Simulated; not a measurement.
# SrN2C, PBE: a self-consistent calculation at fixed positions

Program: an electronic-structure code (development build), plane waves with its own PAW datasets. The cell is a slab in vacuum. It was generated, and needn't be a real material.

## Input

Lengths are in Å, energies in eV and positions fractional. Keys for the starting density, mixing and convergence are left out.

```yaml
crystal:
  lattice:
    - [5.548941, 0.0, 0.0]
    - [1.434647, -3.710785, 0.0]
    - [0.0, 0.0, 19.32968054]
  atoms:
    - { symbol: Sr, position: [0.375636, 0.165557, 0.54633943] }
    - { symbol: "N", position: [0.19439, 0.739158, 0.46958019] }
    - { symbol: "N", position: [0.738205, 0.949774, 0.45366057] }
    - { symbol: C, position: [0.954109, 0.857422, 0.4608251] }
kpoints:
  mp_grid: { grid: [4, 5, 1], shift: [0.0, 0.5, 0.0] }
magnetization:
  spin_polarized: false
scf:
  occupations: { method: fermi_dirac }
hamiltonian:
  pseudopotentials: { kind: paw }
  xc: pbe
basis:
  ecutwfc: 420
efield:
  axis: 3
  dipole_correction: true
```

## Result

- Free energy: -4562.4213 eV per cell, -1140.6053 eV per atom (its zero depends on the PAW datasets)
- Energy extrapolated to zero smearing: -4562.3712 eV per cell
- Valence electrons: 24
- k-points at the start of the run: 11
- Spin: not polarised

Electrons near each atom are the smooth valence density's integral over a sphere (radii in Å: Sr 1.40, N 1.02, C 1.06). The spheres may overlap, only waves up to 11 Å⁻¹ are summed, and the values aren't ionic charges.

| Atom | Electrons |
|---|---|
| Sr 1 | 7.99 |
| N 2 | 5.17 |
| N 3 | 5.43 |
| C 4 | 5.54 |

Long-wave Fourier components of the smooth valence density, as the integral over the cell of the density times exp(-iG·r), in electrons:

| h k l | d, Å | Re | Im |
|---|---|---|---|
| 0 0 1 | 19.330 | -22.7 | -0.70 |
| 0 0 2 | 9.665 | 19.4 | 1.58 |
| 0 0 3 | 6.443 | -14.7 | -2.56 |
| 1 0 0 | 5.176 | -0.99 | -3.96 |
| 1 0 1 | 5.000 | 2.96 | 1.54 |
| 1 0 -1 | 5.000 | -1.30 | 6.09 |
| 0 0 4 | 4.832 | 9.55 | 3.40 |
| 1 0 2 | 4.563 | -4.29 | 0.77 |
| 1 0 -2 | 4.563 | 3.46 | -7.62 |
| 1 0 3 | 4.035 | 4.82 | -2.65 |
| 1 0 -3 | 4.035 | -5.09 | 8.38 |
| 0 0 5 | 3.866 | -4.59 | -3.96 |
| 1 1 0 | 3.716 | -2.37 | 9.21 |
| 0 1 0 | 3.711 | 8.05 | 2.39 |

This state isn't known to be the ground state.
